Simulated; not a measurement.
# NdAs2Ni2, a composed functional +U: a self-consistent calculation at fixed positions

Program: an electronic-structure code (development build), plane waves with its own PAW datasets. The cell is a known structure type with other elements put in, at an estimated volume. It was generated, and needn't be a real material.

## Input

Lengths are in Å, energies in eV and positions fractional. Keys for the starting density, mixing and convergence are left out.

```yaml
crystal:
  lattice:
    - [0.0, 4.010674, 0.0]
    - [4.010674, 0.0, 0.0]
    - [2.005337, 2.005337, -4.812911]
  atoms:
    - { symbol: Nd, position: [0.0, 0.0, 0.0] }
    - { symbol: As, position: [0.375, 0.375, 0.25] }
    - { symbol: As, position: [0.625, 0.625, 0.75] }
    - { symbol: Ni, position: [0.75, 0.25, 0.5] }
    - { symbol: Ni, position: [0.25, 0.75, 0.5] }
kpoints:
  mp_grid: { grid: [5, 5, 4], shift: [0.0, 0.0, 0.0] }
magnetization:
  spin_polarized: false
scf:
  occupations: { method: fermi_dirac }
hamiltonian:
  pseudopotentials: { kind: paw }
  xc: { exchange: slater, correlation: lyp }
  hubbard:
    projectors: all-electron-ortho-atomic
    sites:
      - { species: Nd, l: f, u_eff: 6.91 }
      - { species: Ni, l: d, u_eff: 3.21 }
basis:
  ecutwfc: 420
```

## Result

- Free energy: -28025.7559 eV per cell, -5605.1512 eV per atom (its zero depends on the PAW datasets)
- Energy extrapolated to zero smearing: -28025.6833 eV per cell
- Valence electrons: 80
- k-points at the start of the run: 51 (the crystal's symmetry wasn't imposed)
- Spin: not polarised

Electrons near each atom are the smooth valence density's integral over a sphere (radii in Å: Nd 1.40, As 1.40, Ni 1.38). The spheres may overlap, only waves up to 11 Å⁻¹ are summed, and the values aren't ionic charges.

| Atom | Electrons |
|---|---|
| Nd 1 | 11.67 |
| As 2 | 14.50 |
| As 3 | 14.50 |
| Ni 4 | 18.02 |
| Ni 5 | 18.02 |

Eigenvalues of the Hubbard occupation matrices (for one spin):

- Nd 1 4f: 0.00 0.00 0.00 0.01 0.01 0.67 0.98
- Ni 4 3d: 0.88 0.88 0.89 0.92 0.94
- Ni 5 3d: 0.88 0.88 0.89 0.92 0.94

Long-wave Fourier components of the smooth valence density, as its integral over the cell times exp(-iG·r), in electrons:

| h k l | d, Å | Re | Im |
|---|---|---|---|
| 0 0 1 | 4.813 | -22.0 | 0.00 |
| 0 1 0 | 3.702 | -7.75 | 0.00 |
| 0 1 1 | 3.702 | -7.75 | 0.00 |
| 1 0 0 | 3.702 | -7.75 | 0.00 |
| 1 0 1 | 3.702 | -7.75 | 0.00 |
| 1 1 1 | 2.836 | -1.23 | 0.00 |
| 1 -1 0 | 2.836 | -1.24 | 0.00 |
| 0 1 2 | 2.506 | 17.5 | 0.00 |
| 0 1 -1 | 2.506 | 17.5 | 0.00 |
| 1 0 2 | 2.506 | 17.5 | 0.00 |
| 1 0 -1 | 2.506 | 17.5 | 0.00 |
| 1 1 0 | 2.443 | 29.2 | 0.00 |
| 1 1 2 | 2.443 | 29.2 | 0.00 |
| 1 -1 1 | 2.443 | 29.2 | 0.00 |

This state isn't known to be the ground state.
